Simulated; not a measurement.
# V2O2Cl2, PBE +U: a self-consistent calculation at fixed positions

Program: an electronic-structure code (development build), plane waves with its own PAW datasets. The cell is a known structure type with other elements put in, then strained and with its atoms displaced. It was generated, and needn't be a real material.

## Input

Lengths are in Å, energies in eV and positions fractional. Keys for the starting density, mixing and convergence are left out.

```yaml
crystal:
  lattice:
    - [3.823095, 0.014936, 0.00965]
    - [0.013373, 3.38869, -0.010286]
    - [0.021537, -0.02564, 8.392242]
  atoms:
    - { symbol: V, position: [0.254284, 0.305712, 0.106028], spin: 2.0 }
    - { symbol: V, position: [0.734823, 0.792803, 0.869685], spin: 2.0 }
    - { symbol: O, position: [0.270061, 0.798128, 0.956443] }
    - { symbol: O, position: [0.728395, 0.236375, 0.033224] }
    - { symbol: Cl, position: [0.247851, 0.709628, 0.337676] }
    - { symbol: Cl, position: [0.746502, 0.222182, 0.667808] }
kpoints:
  mp_grid: { grid: [5, 5, 2], shift: [0.5, 0.0, 0.5] }
magnetization:
  spin_polarized: true
  magnetic_field: -5.3
scf:
  occupations: { method: fermi_dirac }
hamiltonian:
  pseudopotentials: { kind: paw }
  xc: pbe
  hubbard:
    projectors: all-electron-ortho-atomic
    sites: [{ species: V, l: d, u_eff: 6.39 }]
basis:
  ecutwfc: 420
```

## Result

- Free energy: -9116.8274 eV per cell, -1519.4712 eV per atom (its zero depends on the PAW datasets)
- Energy extrapolated to zero smearing: -9116.8274 eV per cell
- Valence electrons: 52
- k-points at the start of the run: 25
- Spin: collinear
- Total spin moment of the cell: about -4.0 μB

Electrons near each atom are the smooth valence density's integral over a sphere (radii in Å: V 1.40, O 0.95, Cl 1.28). The spheres may overlap, only waves up to 11 Å⁻¹ are summed, and the values aren't ionic charges. The spin moments are the program's own, from other spheres that don't overlap.

| Atom | Electrons | Spin moment, μB |
|---|---|---|
| V 1 | 12.16 | -1.55 |
| V 2 | 12.28 | -1.54 |
| O 3 | 5.78 | 0.06 |
| O 4 | 5.77 | 0.04 |
| Cl 5 | 6.23 | 0.03 |
| Cl 6 | 6.30 | 0.02 |

Long-wave Fourier components of the smooth valence density, as its integral over the cell times exp(-iG·r), in electrons:

| h k l | d, Å | Re | Im |
|---|---|---|---|
| 0 0 1 | 8.392 | 22.3 | 1.78 |
| 0 0 2 | 4.196 | 6.20 | 1.12 |
| 1 0 0 | 3.823 | -2.55 | -0.02 |
| 1 0 1 | 3.486 | -19.0 | -1.36 |
| 1 0 -1 | 3.472 | 15.0 | -0.09 |
| 0 1 0 | 3.389 | 0.88 | -0.07 |
| 0 1 -1 | 3.149 | 7.66 | -6.12 |
| 0 1 1 | 3.135 | -5.35 | 4.10 |
| 1 0 2 | 2.833 | -6.92 | -2.84 |
| 1 0 -2 | 2.819 | 4.93 | -1.85 |
| 0 0 3 | 2.797 | 3.58 | -1.86 |
| 0 1 -2 | 2.644 | 23.2 | -6.17 |
| 0 1 2 | 2.628 | -21.6 | 1.53 |
| 1 1 0 | 2.546 | -1.11 | 4.43 |

This state isn't known to be the ground state.
